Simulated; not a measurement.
# Ba2Cu5WO6Se8Sn2Cd2, r2SCAN: a self-consistent calculation at fixed positions

Program: an electronic-structure code (development build), plane waves with its own PAW datasets. The cell is a stack of two films. It was generated, and needn't be a real material.

## Input

Lengths are in Å, energies in eV and positions fractional. Keys for the starting density, mixing and convergence are left out.

```yaml
crystal:
  lattice:
    - [5.658533, 0.038811, 0.086423]
    - [-0.223953, 5.889189, -0.009281]
    - [0.238265, -0.014559, 15.998321]
  atoms:
    - { symbol: Ba, position: [0.439123, 0.190871, 0.187455] }
    - { symbol: Ba, position: [0.961211, 0.698166, 0.178123] }
    - { symbol: Cu, position: [0.940448, 0.185828, 0.066006], spin: 1.0 }
    - { symbol: W, position: [0.444748, 0.688662, 0.064438], spin: 1.0 }
    - { symbol: O, position: [0.201721, 0.455192, 0.072672] }
    - { symbol: O, position: [0.46499, 0.719777, 0.183545] }
    - { symbol: O, position: [0.69009, 0.951254, 0.062702] }
    - { symbol: O, position: [0.940713, 0.166143, 0.182682] }
    - { symbol: O, position: [0.66647, 0.421636, 0.064342] }
    - { symbol: O, position: [0.214633, 0.920363, 0.06439] }
    - { symbol: Se, position: [0.820684, 0.522618, 0.460082] }
    - { symbol: Se, position: [0.314384, 0.00722, 0.830283] }
    - { symbol: Se, position: [0.814668, 0.015971, 0.311619] }
    - { symbol: Se, position: [0.277803, 0.517362, 0.665374] }
    - { symbol: Se, position: [0.277216, 0.000225, 0.46697] }
    - { symbol: Se, position: [0.812655, 0.511694, 0.818247] }
    - { symbol: Se, position: [0.337324, 0.5063, 0.313856] }
    - { symbol: Se, position: [0.815688, 0.022821, 0.662354] }
    - { symbol: Sn, position: [0.040046, 0.781036, 0.570036] }
    - { symbol: Sn, position: [0.56422, 0.271632, 0.921903] }
    - { symbol: Cd, position: [0.580236, 0.274028, 0.566195] }
    - { symbol: Cd, position: [0.042832, 0.7692, 0.923603] }
    - { symbol: Cu, position: [0.052447, 0.267323, 0.386453], spin: 1.0 }
    - { symbol: Cu, position: [0.567028, 0.783265, 0.741788], spin: 1.0 }
    - { symbol: Cu, position: [0.56907, 0.76916, 0.392283], spin: 1.0 }
    - { symbol: Cu, position: [0.039828, 0.29047, 0.748978], spin: 1.0 }
kpoints:
  mp_grid: { grid: [3, 3, 2], shift: [0.0, 0.5, 0.0] }
magnetization:
  spin_polarized: true
scf:
  occupations: { method: methfessel_paxton, width: 0.2506 }
hamiltonian:
  pseudopotentials: { kind: paw }
  xc: r2scan
basis:
  ecutwfc: 500
```

## Result

- Free energy: -131338.0923 eV per cell, -5051.4651 eV per atom (its zero depends on the PAW datasets)
- Energy extrapolated to zero smearing: -131338.0941 eV per cell
- Valence electrons: 361
- k-points at the start of the run: 10
- Spin: collinear

Electrons near each atom are the smooth valence density's integral over a sphere (radii in Å: Ba 1.40, Cu 1.40, W 1.40, O 0.95, Se 1.40, Sn 1.40, Cd 1.40). The spheres may overlap, only waves up to 11 Å⁻¹ are summed, and the values aren't ionic charges. The spin moments are the program's own, from other spheres that don't overlap.

| Atom | Electrons | Spin moment, μB |
|---|---|---|
| Ba 1 | 7.43 | 0.00 |
| Ba 2 | 7.43 | 0.00 |
| Cu 3 | 18.83 | 0.21 |
| W 4 | 12.92 | -0.01 |
| O 5 | 5.71 | 0.01 |
| O 6 | 5.66 | 0.00 |
| O 7 | 5.65 | 0.03 |
| O 8 | 5.58 | 0.02 |
| O 9 | 5.67 | 0.01 |
| O 10 | 5.71 | 0.01 |
| Se 11 | 15.17 | 0.01 |
| Se 12 | 15.18 | 0.00 |
| Se 13 | 15.10 | -0.01 |
| Se 14 | 15.16 | 0.00 |
| Se 15 | 15.17 | 0.01 |
| Se 16 | 15.34 | 0.00 |
| Se 17 | 15.16 | 0.04 |
| Se 18 | 15.29 | 0.00 |
| Sn 19 | 12.37 | 0.00 |
| Sn 20 | 12.17 | -0.01 |
| Cd 21 | 18.72 | 0.00 |
| Cd 22 | 18.61 | 0.00 |
| Cu 23 | 18.70 | 0.03 |
| Cu 24 | 18.58 | 0.00 |
| Cu 25 | 18.65 | 0.01 |
| Cu 26 | 18.85 | 0.00 |

Long-wave Fourier components of the smooth valence density, as its integral over the cell times exp(-iG·r), in electrons:

| h k l | d, Å | Re | Im |
|---|---|---|---|
| 0 0 1 | 15.993 | -11.5 | 10.7 |
| 0 0 2 | 7.996 | -0.05 | 7.47 |
| 0 1 0 | 5.891 | 4.17 | -3.63 |
| 1 0 0 | 5.654 | 12.4 | 10.4 |
| 0 1 -1 | 5.531 | 7.80 | 7.62 |
| 0 1 1 | 5.524 | 1.14 | 0.61 |
| 1 0 1 | 5.382 | 6.95 | -1.39 |
| 0 0 3 | 5.331 | 12.8 | -59.0 |
| 1 0 -1 | 5.281 | 11.0 | -7.58 |
| 0 1 -2 | 4.747 | 15.8 | 1.29 |
| 0 1 2 | 4.738 | -7.35 | -4.06 |
| 1 0 2 | 4.683 | 7.56 | 3.73 |
| 1 0 -2 | 4.553 | -0.45 | -2.63 |
| 1 -1 0 | 4.144 | 0.06 | 38.1 |

This state isn't known to be the ground state.
